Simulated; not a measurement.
# Lu2Tl6, PBE0: a self-consistent calculation at fixed positions

Program: an electronic-structure code (development build), plane waves with its own PAW datasets. The cell is strained, with displaced atoms. It was generated, and needn't be a real material.

## Input

Lengths are in Å, energies in eV and positions fractional. Keys for the starting density, mixing and convergence are left out.

```yaml
crystal:
  lattice:
    - [4.34821, -0.093741, -4.607573]
    - [-0.068327, 4.604521, 0.025414]
    - [4.787944, -0.042913, 5.047306]
  atoms:
    - { symbol: Lu, position: [0.001638, 0.997009, 0.002249] }
    - { symbol: Lu, position: [0.490762, 0.994289, 0.498198] }
    - { symbol: Tl, position: [0.266613, 0.49214, 0.759258] }
    - { symbol: Tl, position: [0.750303, 0.489383, 0.247306] }
    - { symbol: Tl, position: [0.989309, 0.017439, 0.494349] }
    - { symbol: Tl, position: [0.513784, 0.002989, 0.009072] }
    - { symbol: Tl, position: [0.245619, 0.517587, 0.238009] }
    - { symbol: Tl, position: [0.751238, 0.484592, 0.75731] }
kpoints:
  mp_grid: { grid: [2, 2, 2], shift: [0, 0, 0] }
magnetization:
  spin_polarized: false
scf:
  occupations: { method: fermi_dirac }
hamiltonian:
  pseudopotentials: { kind: paw }
  xc: pbe0
basis:
  ecutwfc: 420
```

## Result

The hybrid ran on the mesh above. Its free energy and density were then corrected to a 3×4×3 mesh, by adding the change that a PBE run showed between the two meshes.

- Free energy: -98128.9852 eV per cell, -12266.1231 eV per atom (its zero depends on the PAW datasets)
- Valence electrons: 128
- k-points at the start of the run: 8
- Spin: not polarised

Electrons near each atom are the smooth valence density's integral over a sphere (radii in Å: Lu 1.40, Tl 1.40). The spheres may overlap, only waves up to 11 Å⁻¹ are summed, and the values aren't ionic charges.

| Atom | Electrons |
|---|---|
| Lu 1 | 22.76 |
| Lu 2 | 22.74 |
| Tl 3 | 11.35 |
| Tl 4 | 11.37 |
| Tl 5 | 11.36 |
| Tl 6 | 11.39 |
| Tl 7 | 11.40 |
| Tl 8 | 11.38 |

Long-wave Fourier components of the smooth valence density, as its integral over the cell times exp(-iG·r), in electrons:

| h k l | d, Å | Re | Im |
|---|---|---|---|
| 0 0 1 | 6.946 | 2.22 | -1.63 |
| 1 0 0 | 6.324 | -0.69 | 0.22 |
| 1 0 -1 | 4.811 | 22.2 | 1.59 |
| 0 1 0 | 4.603 | 22.1 | -1.09 |
| 1 0 1 | 4.552 | 22.0 | -0.56 |
| 0 1 -1 | 3.862 | -3.25 | 1.76 |
| 0 1 1 | 3.812 | -0.01 | -0.86 |
| 1 -1 0 | 3.775 | -1.45 | 0.98 |
| 1 1 0 | 3.670 | 2.56 | -1.08 |
| 0 0 2 | 3.473 | 21.1 | -0.26 |
| 1 -1 -1 | 3.348 | 20.8 | -2.49 |
| 1 1 -1 | 3.305 | 20.7 | 3.43 |
| 1 -1 1 | 3.287 | 20.8 | 1.64 |
| 1 1 1 | 3.188 | 20.5 | 3.48 |

This state isn't known to be the ground state.
